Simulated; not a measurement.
# Yb2Zn2Sn2, PBE +U: a self-consistent calculation at fixed positions

Program: an electronic-structure code (development build), plane waves with its own PAW datasets. The cell is strained, with displaced atoms. It was generated, and needn't be a real material.

## Input

Lengths are in Å, energies in eV and positions fractional. Keys for the starting density, mixing and convergence are left out.

```yaml
crystal:
  lattice:
    - [2.256593, 3.979472, 0.033012]
    - [-2.303549, 4.006582, 0.01183]
    - [0.034064, 0.041633, 7.454538]
  atoms:
    - { symbol: Yb, position: [0.039316, 0.003583, 0.216101] }
    - { symbol: Yb, position: [0.964414, 0.022027, 0.730234] }
    - { symbol: Zn, position: [0.364555, 0.273774, 0.052779] }
    - { symbol: Zn, position: [0.682999, 0.672698, 0.570842] }
    - { symbol: Sn, position: [0.283431, 0.412259, 0.473731] }
    - { symbol: Sn, position: [0.628915, 0.696926, 0.982215] }
kpoints:
  mp_grid: { grid: [5, 5, 3], shift: [0.0, 0.5, 0.0] }
magnetization:
  spin_polarized: true
scf:
  occupations: { method: fermi_dirac }
hamiltonian:
  pseudopotentials: { kind: paw }
  xc: pbe
  hubbard:
    projectors: all-electron-ortho-atomic
    sites: [{ species: Yb, l: f, u_eff: 5.78 }]
basis:
  ecutwfc: 420
```

## Result

- Free energy: -46277.4256 eV per cell, -7712.9043 eV per atom (its zero depends on the PAW datasets)
- Energy extrapolated to zero smearing: -46277.4072 eV per cell
- Valence electrons: 100
- k-points at the start of the run: 38
- Spin: collinear, with every site's spin moment under 0.01 μB

Electrons near each atom are the smooth valence density's integral over a sphere (radii in Å: Yb 1.40, Zn 1.40, Sn 1.40). The spheres may overlap, only waves up to 11 Å⁻¹ are summed, and the values aren't ionic charges.

| Atom | Electrons |
|---|---|
| Yb 1 | 22.24 |
| Yb 2 | 22.18 |
| Zn 3 | 11.44 |
| Zn 4 | 11.37 |
| Sn 5 | 12.43 |
| Sn 6 | 12.48 |

Long-wave Fourier components of the smooth valence density, as its integral over the cell times exp(-iG·r), in electrons:

| h k l | d, Å | Re | Im |
|---|---|---|---|
| 0 0 1 | 7.454 | 2.50 | 0.84 |
| 1 1 0 | 3.993 | 17.0 | -3.14 |
| 0 1 0 | 3.980 | 19.9 | 0.22 |
| 1 0 0 | 3.939 | 17.5 | -1.46 |
| 0 0 2 | 3.727 | -2.87 | -20.0 |
| 1 1 1 | 3.536 | 1.35 | -4.64 |
| 0 1 -1 | 3.515 | 15.1 | -1.79 |
| 0 1 1 | 3.507 | 2.77 | -2.46 |
| 1 1 -1 | 3.503 | -1.76 | -5.32 |
| 1 0 1 | 3.503 | -21.6 | 0.47 |
| 1 0 -1 | 3.464 | 11.1 | -0.22 |
| 1 1 2 | 2.740 | -45.0 | -1.12 |
| 1 0 2 | 2.726 | -38.7 | -7.52 |
| 0 1 -2 | 2.724 | -40.3 | 13.1 |

This state isn't known to be the ground state.
